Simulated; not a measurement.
# Ti2Mn2O6, r2SCAN: a self-consistent calculation at fixed positions

Program: an electronic-structure code (development build), plane waves with its own PAW datasets. The cell is a known structure type with other elements put in, at an estimated volume. It was generated, and needn't be a real material.

## Input

Lengths are in Å, energies in eV and positions fractional. Keys for the starting density, mixing and convergence are left out.

```yaml
crystal:
  lattice:
    - [5.16767183, 0.0, 0.0]
    - [-2.58383592, 4.47533713, 0.0]
    - [-2.58383592, 1.49177538, 4.76458715]
  atoms:
    - { symbol: Ti, position: [0.35605, 0.64395, 0.06815] }
    - { symbol: Ti, position: [0.64395, 0.35605, 0.93185] }
    - { symbol: Mn, position: [0.14676, 0.85324, 0.44028] }
    - { symbol: Mn, position: [0.85324, 0.14676, 0.55972] }
    - { symbol: O, position: [0.56275, 0.77953, 0.73437] }
    - { symbol: O, position: [0.22047, 0.04885, 0.73437] }
    - { symbol: O, position: [0.95115, 0.43725, 0.73437] }
    - { symbol: O, position: [0.43725, 0.22047, 0.26563] }
    - { symbol: O, position: [0.77953, 0.95115, 0.26563] }
    - { symbol: O, position: [0.04885, 0.56275, 0.26563] }
kpoints:
  mp_grid: { grid: [4, 4, 4], shift: [0.0, 0.0, 0.0] }
magnetization:
  spin_polarized: false
scf:
  occupations: { method: fermi_dirac }
  lower_state_search: "off"
hamiltonian:
  pseudopotentials: { kind: paw }
  xc: r2scan
basis:
  ecutwfc: 500
```

## Result

- Free energy: -16233.3652 eV per cell, -1623.3365 eV per atom (its zero depends on the PAW datasets)
- Energy extrapolated to zero smearing: -16233.1335 eV per cell
- Valence electrons: 90
- k-points at the start of the run: 14
- Spin: not polarised

Electrons near each atom are the smooth valence density's integral over a sphere (radii in Å: Ti 1.40, Mn 1.40, O 0.95). The spheres may overlap, only waves up to 11 Å⁻¹ are summed, and the values aren't ionic charges.

| Atom | Electrons |
|---|---|
| Ti 1 | 10.85 |
| Ti 2 | 10.85 |
| Mn 3 | 15.22 |
| Mn 4 | 15.22 |
| O 5 | 5.71 |
| O 6 | 5.71 |
| O 7 | 5.71 |
| O 8 | 5.71 |
| O 9 | 5.71 |
| O 10 | 5.71 |

Long-wave Fourier components of the smooth valence density, as its integral over the cell times exp(-iG·r), in electrons:

| h k l | d, Å | Re | Im |
|---|---|---|---|
| 0 0 1 | 4.765 | -9.59 | 0.00 |
| 0 1 0 | 4.271 | 5.97 | 0.00 |
| 1 -1 -1 | 4.271 | 5.97 | 0.00 |
| 1 0 0 | 4.271 | 5.97 | 0.00 |
| 0 1 1 | 3.793 | -13.4 | 0.00 |
| 1 0 -1 | 3.793 | -13.4 | 0.00 |
| 1 -1 0 | 3.793 | -13.4 | 0.00 |
| 0 1 -1 | 2.792 | -26.5 | 0.00 |
| 1 0 1 | 2.792 | -26.5 | 0.00 |
| 1 -1 -2 | 2.792 | -26.5 | 0.00 |
| 1 -2 -1 | 2.584 | 19.8 | 0.00 |
| 1 1 0 | 2.584 | 19.8 | 0.00 |
| 2 -1 -1 | 2.584 | 19.8 | 0.00 |
| 1 0 -2 | 2.409 | -0.73 | 0.00 |

This state isn't known to be the ground state.
